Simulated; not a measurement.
# Pt7Sb4Sm3, a composed functional: a self-consistent calculation at fixed positions

Program: an electronic-structure code (development build), plane waves with its own PAW datasets. The cell is a slab in vacuum. It was generated, and needn't be a real material.

## Input

Lengths are in Å, energies in eV and positions fractional. Keys for the starting density, mixing and convergence are left out.

```yaml
crystal:
  lattice:
    - [8.379952, 0.0, 0.0]
    - [-1.987364, 8.055733, 0.0]
    - [0.0, 0.0, 20.32536547]
  atoms:
    - { symbol: Pt, position: [0.629449, 0.726549, 0.54936123] }
    - { symbol: Pt, position: [0.231567, 0.383059, 0.54309129] }
    - { symbol: Sb, position: [0.205292, 0.044997, 0.58180334] }
    - { symbol: Sb, position: [0.624525, 0.043875, 0.50445394] }
    - { symbol: Pt, position: [0.575494, 0.8566, 0.42631714] }
    - { symbol: Pt, position: [0.381508, 0.18214, 0.47416742] }
    - { symbol: Sm, position: [0.554567, 0.361155, 0.57485699] }
    - { symbol: Sm, position: [0.279277, 0.723418, 0.51158737] }
    - { symbol: Pt, position: [0.46566, 0.518623, 0.44241708] }
    - { symbol: Sm, position: [0.991072, 0.006201, 0.4454627] }
    - { symbol: Sb, position: [0.159486, 0.41926, 0.41819666] }
    - { symbol: Sb, position: [0.831952, 0.631663, 0.46990789] }
    - { symbol: Pt, position: [0.953584, 0.81053, 0.57778743] }
    - { symbol: Pt, position: [0.92198, 0.312381, 0.49850093] }
kpoints:
  mp_grid: { grid: [3, 3, 1], shift: [0.0, 0.0, 0.0] }
magnetization:
  spin_polarized: false
scf:
  occupations: { method: fermi_dirac, width: 0.0166 }
hamiltonian:
  pseudopotentials: { kind: paw }
  xc: { exchange: r2scan, correlation: pbesol }
efield:
  axis: 3
  dipole_correction: true
  amplitude: -0.157
basis:
  ecutwfc: 500
```

## Result

- Free energy: -138678.0007 eV per cell, -9905.5715 eV per atom (its zero depends on the PAW datasets)
- Energy extrapolated to zero smearing: -138677.9961 eV per cell
- Valence electrons: 234
- k-points at the start of the run: 5
- Spin: not polarised

Electrons near each atom are the smooth valence density's integral over a sphere (radii in Å: Pt 1.40, Sb 1.40, Sm 1.40). The spheres may overlap, only waves up to 11 Å⁻¹ are summed, and the values aren't ionic charges.

| Atom | Electrons |
|---|---|
| Pt 1 | 17.07 |
| Pt 2 | 17.12 |
| Sb 3 | 13.19 |
| Sb 4 | 13.56 |
| Pt 5 | 17.26 |
| Pt 6 | 17.06 |
| Sm 7 | 13.78 |
| Sm 8 | 13.75 |
| Pt 9 | 17.03 |
| Sm 10 | 13.70 |
| Sb 11 | 13.26 |
| Sb 12 | 13.11 |
| Pt 13 | 17.01 |
| Pt 14 | 16.98 |

Long-wave Fourier components of the smooth valence density, as its integral over the cell times exp(-iG·r), in electrons:

| h k l | d, Å | Re | Im |
|---|---|---|---|
| 0 0 1 | 20.325 | -217 | 1.95 |
| 0 0 2 | 10.163 | 172 | -2.67 |
| 1 0 0 | 8.136 | -16.0 | -10.7 |
| 0 1 0 | 8.056 | -6.61 | 3.74 |
| 1 0 1 | 7.553 | 16.2 | 13.7 |
| 1 0 -1 | 7.553 | 14.5 | 4.34 |
| 0 1 1 | 7.489 | 5.39 | 2.11 |
| 0 1 -1 | 7.489 | 7.89 | -7.11 |
| 0 0 3 | 6.775 | -112 | 1.55 |
| 1 -1 0 | 6.564 | 41.4 | 15.1 |
| 1 0 2 | 6.351 | -15.2 | -12.5 |
| 1 0 -2 | 6.351 | -11.6 | 3.16 |
| 0 1 2 | 6.313 | -4.20 | -7.79 |
| 0 1 -2 | 6.313 | -8.93 | 6.03 |

This state isn't known to be the ground state.
